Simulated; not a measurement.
# O12Ge4Cu4, PBE +U: a self-consistent calculation at fixed positions

Program: an electronic-structure code (development build), plane waves with its own PAW datasets. The cell matches entry 1520897 of the Crystallography Open Database, at 0.981 times its volume per atom.

## Input

Lengths are in Å, energies in eV and positions fractional. Keys for the starting density, mixing and convergence are left out.

```yaml
crystal:
  lattice:
    - [4.75423968, 8.37574148, 0.0]
    - [0.0, 8.37574148, 2.91516784]
    - [4.75423968, 0.0, 2.91516784]
  atoms:
    - { symbol: O, position: [0.4333, 0.6497, 0.8503] }
    - { symbol: O, position: [0.9333, 0.1497, 0.3503] }
    - { symbol: O, position: [0.0667, 0.8503, 0.6497] }
    - { symbol: O, position: [0.5667, 0.3503, 0.1497] }
    - { symbol: O, position: [0.1003, 0.3167, 0.1833] }
    - { symbol: O, position: [0.6003, 0.8167, 0.6833] }
    - { symbol: O, position: [0.3997, 0.1833, 0.3167] }
    - { symbol: O, position: [0.8997, 0.6833, 0.8167] }
    - { symbol: Ge, position: [0.4122, 0.8378, 0.6622] }
    - { symbol: Ge, position: [0.9122, 0.3378, 0.1622] }
    - { symbol: Ge, position: [0.0878, 0.6622, 0.8378] }
    - { symbol: Ge, position: [0.5878, 0.1622, 0.3378] }
    - { symbol: O, position: [0.057, 0.193, 0.807] }
    - { symbol: O, position: [0.557, 0.693, 0.307] }
    - { symbol: O, position: [0.443, 0.307, 0.693] }
    - { symbol: O, position: [0.943, 0.807, 0.193] }
    - { symbol: Cu, position: [0.25, 0.75, 0.25] }
    - { symbol: Cu, position: [0.75, 0.25, 0.75] }
    - { symbol: Cu, position: [0.0, 0.5, 0.5] }
    - { symbol: Cu, position: [0.5, 0.0, 0.0] }
kpoints:
  mp_grid: { grid: [4, 4, 4], shift: [0.5, 0.0, 0.5] }
magnetization:
  spin_polarized: true
scf:
  occupations: { method: gaussian, width: 0.02 }
hamiltonian:
  pseudopotentials: { kind: paw }
  xc: pbe
  hubbard: { projectors: atomic, sites: [{ species: Cu, l: d, u_eff: 3.21 }] }
basis:
  ecutwfc: 420
```

## Result

- Free energy: -50480.5416 eV per cell, -2524.0271 eV per atom (its zero depends on the PAW datasets)
- Energy extrapolated to zero smearing: -50480.5416 eV per cell
- Valence electrons: 204
- k-points at the start of the run: 32 (the crystal's symmetry wasn't imposed)
- Spin: collinear

Electrons near each atom are the smooth valence density's integral over a sphere (radii in Å: O 0.95, Ge 1.40, Cu 1.40). The spheres may overlap, only waves up to 11 Å⁻¹ are summed, and the values aren't ionic charges. The spin moments are the program's own, from other spheres that don't overlap.

| Atom | Electrons | Spin moment, μB |
|---|---|---|
| O 1 | 5.81 | 0.00 |
| O 2 | 5.81 | 0.00 |
| O 3 | 5.81 | 0.00 |
| O 4 | 5.81 | 0.00 |
| O 5 | 5.81 | 0.00 |
| O 6 | 5.81 | 0.00 |
| O 7 | 5.81 | 0.00 |
| O 8 | 5.81 | 0.00 |
| Ge 9 | 15.18 | 0.00 |
| Ge 10 | 15.18 | 0.00 |
| Ge 11 | 15.18 | 0.00 |
| Ge 12 | 15.18 | 0.00 |
| O 13 | 5.79 | 0.00 |
| O 14 | 5.79 | 0.00 |
| O 15 | 5.79 | -0.02 |
| O 16 | 5.79 | 0.02 |
| Cu 17 | 19.17 | 0.62 |
| Cu 18 | 19.17 | -0.62 |
| Cu 19 | 19.17 | 0.62 |
| Cu 20 | 19.17 | -0.62 |

Long-wave Fourier components of the smooth valence density, as its integral over the cell times exp(-iG·r), in electrons:

| h k l | d, Å | Re | Im |
|---|---|---|---|
| 1 0 1 | 4.754 | -20.7 | 0.00 |
| 2 2 0 | 4.188 | 21.2 | 0.00 |
| 0 1 -1 | 4.135 | 24.4 | 0.00 |
| 2 1 1 | 4.135 | -24.4 | 0.00 |
| 1 2 -1 | 3.143 | -109 | 0.00 |
| 3 2 1 | 3.143 | -109 | 0.00 |
| 0 1 1 | 2.915 | 2.14 | 0.00 |
| 1 1 2 | 2.485 | -66.3 | 0.00 |
| 1 -1 0 | 2.485 | -66.3 | 0.00 |
| 2 3 -1 | 2.408 | 25.6 | 0.00 |
| 4 3 1 | 2.408 | -25.6 | 0.00 |
| 2 1 -1 | 2.393 | 54.8 | 0.00 |
| 2 3 1 | 2.393 | 54.8 | 0.00 |
| 0 0 2 | 2.382 | -41.2 | 0.00 |

This state isn't known to be the ground state.
